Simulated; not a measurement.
# Ge2BaAl2, a composed functional: a self-consistent calculation at fixed positions

Program: an electronic-structure code (development build), plane waves with its own PAW datasets. The cell matches entry 1532740 of the Crystallography Open Database, at 1.025 times its volume per atom.

## Input

Lengths are in Å, energies in eV and positions fractional. Keys for the starting density, mixing and convergence are left out.

```yaml
crystal:
  lattice:
    - [0.0, 4.219594, 0.0]
    - [4.219594, 0.0, 0.0]
    - [2.109797, 2.109797, -6.782154]
  atoms:
    - { symbol: Ge, position: [0.36237, 0.36237, 0.27526] }
    - { symbol: Ge, position: [0.63763, 0.63763, 0.72474] }
    - { symbol: Ba, position: [0.0, 0.0, 0.0] }
    - { symbol: Al, position: [0.75, 0.25, 0.5] }
    - { symbol: Al, position: [0.25, 0.75, 0.5] }
kpoints:
  mp_grid: { grid: [5, 5, 3], shift: [0.5, 0.5, 0.0] }
magnetization:
  spin_polarized: false
scf:
  occupations: { method: fermi_dirac }
  lower_state_search: "off"
hamiltonian:
  pseudopotentials: { kind: paw }
  xc: { exchange: { rpw86: 0.65, slater: 0.35 }, correlation: pbe }
basis:
  ecutwfc: 420
```

## Result

- Free energy: -15518.8654 eV per cell, -3103.7731 eV per atom (its zero depends on the PAW datasets)
- Energy extrapolated to zero smearing: -15518.8427 eV per cell
- Valence electrons: 44
- k-points at the start of the run: 24
- Spin: not polarised

Electrons near each atom are the smooth valence density's integral over a sphere (radii in Å: Ge 1.40, Ba 1.40, Al 1.40). The spheres may overlap, only waves up to 11 Å⁻¹ are summed, and the values aren't ionic charges.

| Atom | Electrons |
|---|---|
| Ge 1 | 13.08 |
| Ge 2 | 13.08 |
| Ba 3 | 7.30 |
| Al 4 | 2.16 |
| Al 5 | 2.16 |

Long-wave Fourier components of the smooth valence density, as its integral over the cell times exp(-iG·r), in electrons:

| h k l | d, Å | Re | Im |
|---|---|---|---|
| 0 0 1 | 6.782 | -0.67 | 0.00 |
| 0 1 0 | 4.029 | -9.43 | 0.00 |
| 0 1 1 | 4.029 | -9.43 | 0.00 |
| 1 0 0 | 4.029 | -9.43 | 0.00 |
| 1 0 1 | 4.029 | -9.43 | 0.00 |
| 0 0 2 | 3.391 | -14.1 | 0.00 |
| 0 1 2 | 3.085 | 20.4 | 0.00 |
| 0 1 -1 | 3.085 | 20.4 | 0.00 |
| 1 0 2 | 3.085 | 20.4 | 0.00 |
| 1 0 -1 | 3.085 | 20.4 | 0.00 |
| 1 1 1 | 2.984 | 21.8 | 0.00 |
| 1 -1 0 | 2.984 | 21.8 | 0.00 |
| 1 1 0 | 2.731 | 0.51 | 0.00 |
| 1 1 2 | 2.731 | 0.51 | 0.00 |

This state isn't known to be the ground state.
